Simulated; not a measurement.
# SmTl2, a composed functional: a self-consistent calculation at fixed positions

Program: an electronic-structure code (development build), plane waves with its own PAW datasets. The cell is a known structure type with other elements put in, at an estimated volume. It was generated, and needn't be a real material.

## Input

Lengths are in Å, energies in eV and positions fractional. Keys for the starting density, mixing and convergence are left out.

```yaml
crystal:
  lattice:
    - [0.0, 4.69831521, 0.0]
    - [4.69831521, 0.0, 0.0]
    - [2.3491581, 2.3491581, -5.65287591]
  atoms:
    - { symbol: Sm, position: [0.0, 0.0, 0.0] }
    - { symbol: Tl, position: [0.75, 0.25, 0.5] }
    - { symbol: Tl, position: [0.25, 0.75, 0.5] }
kpoints:
  mp_grid: { grid: [4, 4, 3], shift: [0.5, 0.5, 0.0] }
magnetization:
  spin_polarized: false
scf:
  occupations: { method: gaussian, width: 0.0197 }
  lower_state_search: "off"
hamiltonian:
  pseudopotentials: { kind: paw }
  xc: { exchange: { rpbe: 0.45, slater: 0.55 }, correlation: pbe }
basis:
  ecutwfc: 420
```

## Result

- Free energy: -30565.2701 eV per cell, -10188.4234 eV per atom (its zero depends on the PAW datasets)
- Energy extrapolated to zero smearing: -30565.2535 eV per cell
- Valence electrons: 42
- k-points at the start of the run: 16
- Spin: not polarised

Electrons near each atom are the smooth valence density's integral over a sphere (radii in Å: Sm 1.40, Tl 1.40). The spheres may overlap, only waves up to 11 Å⁻¹ are summed, and the values aren't ionic charges.

| Atom | Electrons |
|---|---|
| Sm 1 | 13.55 |
| Tl 2 | 11.22 |
| Tl 3 | 11.22 |

Long-wave Fourier components of the smooth valence density, as its integral over the cell times exp(-iG·r), in electrons:

| h k l | d, Å | Re | Im |
|---|---|---|---|
| 0 0 1 | 5.653 | -8.51 | 0.00 |
| 0 1 1 | 4.339 | 11.3 | 0.00 |
| 1 0 1 | 4.339 | 11.3 | 0.00 |
| 0 1 0 | 4.339 | 11.3 | 0.00 |
| 1 0 0 | 4.339 | 11.3 | 0.00 |
| 1 -1 0 | 3.322 | -5.69 | 0.00 |
| 1 1 1 | 3.322 | -5.69 | 0.00 |
| 0 1 2 | 2.940 | 8.52 | 0.00 |
| 0 1 -1 | 2.940 | 8.52 | 0.00 |
| 1 0 2 | 2.940 | 8.52 | 0.00 |
| 1 0 -1 | 2.940 | 8.52 | 0.00 |
| 1 1 2 | 2.864 | 21.4 | 0.00 |
| 1 -1 1 | 2.864 | 21.4 | 0.00 |
| 1 -1 -1 | 2.864 | 21.4 | 0.00 |

This state isn't known to be the ground state.
